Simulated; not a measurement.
# O4Na2Cr2, a composed functional: a self-consistent calculation at fixed positions

Program: an electronic-structure code (development build), plane waves with its own PAW datasets. The cell is a known structure type with other elements put in, then strained and with its atoms displaced. It was generated, and needn't be a real material.

## Input

Lengths are in Å, energies in eV and positions fractional. Keys for the starting density, mixing and convergence are left out.

```yaml
crystal:
  lattice:
    - [4.721146, 0.068565, -0.004792]
    - [0.040995, 2.923704, 0.074082]
    - [-0.006339, 0.163906, 6.288907]
  atoms:
    - { symbol: O, position: [0.231753, 0.752819, 0.87465] }
    - { symbol: O, position: [0.783305, 0.274068, 0.12457] }
    - { symbol: Na, position: [0.270702, 0.258506, 0.161262] }
    - { symbol: Na, position: [0.739597, 0.804325, 0.877201] }
    - { symbol: Cr, position: [0.267722, 0.22736, 0.645953] }
    - { symbol: Cr, position: [0.745903, 0.787274, 0.383691] }
    - { symbol: O, position: [0.224148, 0.72498, 0.371058] }
    - { symbol: O, position: [0.709868, 0.235968, 0.606605] }
kpoints:
  mp_grid: { grid: [3, 4, 2], shift: [0, 0, 0] }
magnetization:
  spin_polarized: false
scf:
  occupations: { method: fermi_dirac }
hamiltonian:
  pseudopotentials: { kind: paw }
  xc: { exchange: pbe, correlation: pbe, exx: { coeff: 0.136 } }
basis:
  ecutwfc: 420
```

## Result

The hybrid ran on the mesh above. Its free energy and density were then corrected to a 4×6×3 mesh, by adding the change that a PBE run showed between the two meshes.

- Free energy: -11994.2188 eV per cell, -1499.2774 eV per atom (its zero depends on the PAW datasets)
- Valence electrons: 70
- k-points at the start of the run: 14
- Spin: not polarised

Electrons near each atom are the smooth valence density's integral over a sphere (radii in Å: O 0.95, Na 1.40, Cr 1.40). The spheres may overlap, only waves up to 11 Å⁻¹ are summed, and the values aren't ionic charges.

| Atom | Electrons |
|---|---|
| O 1 | 5.61 |
| O 2 | 5.59 |
| Na 3 | 9.05 |
| Na 4 | 8.84 |
| Cr 5 | 13.28 |
| Cr 6 | 13.28 |
| O 7 | 5.62 |
| O 8 | 5.68 |

Long-wave Fourier components of the smooth valence density, as its integral over the cell times exp(-iG·r), in electrons:

| h k l | d, Å | Re | Im |
|---|---|---|---|
| 0 0 1 | 6.283 | -6.83 | -0.32 |
| 1 0 0 | 4.720 | -1.79 | -0.08 |
| 1 0 -1 | 3.779 | -2.84 | 1.57 |
| 1 0 1 | 3.768 | 6.20 | -2.50 |
| 0 0 2 | 3.141 | -3.44 | 1.08 |
| 0 1 0 | 2.920 | 4.38 | -0.58 |
| 0 1 1 | 2.701 | 1.15 | 2.93 |
| 1 0 -2 | 2.619 | 12.9 | 4.88 |
| 1 0 2 | 2.611 | -12.2 | 9.49 |
| 0 1 -1 | 2.597 | -3.27 | -2.24 |
| 1 1 0 | 2.515 | -13.1 | 5.82 |
| 1 -1 0 | 2.452 | 11.9 | 1.02 |
| 1 1 1 | 2.370 | 2.97 | -2.10 |
| 2 0 0 | 2.360 | -40.5 | -0.23 |

This state isn't known to be the ground state.
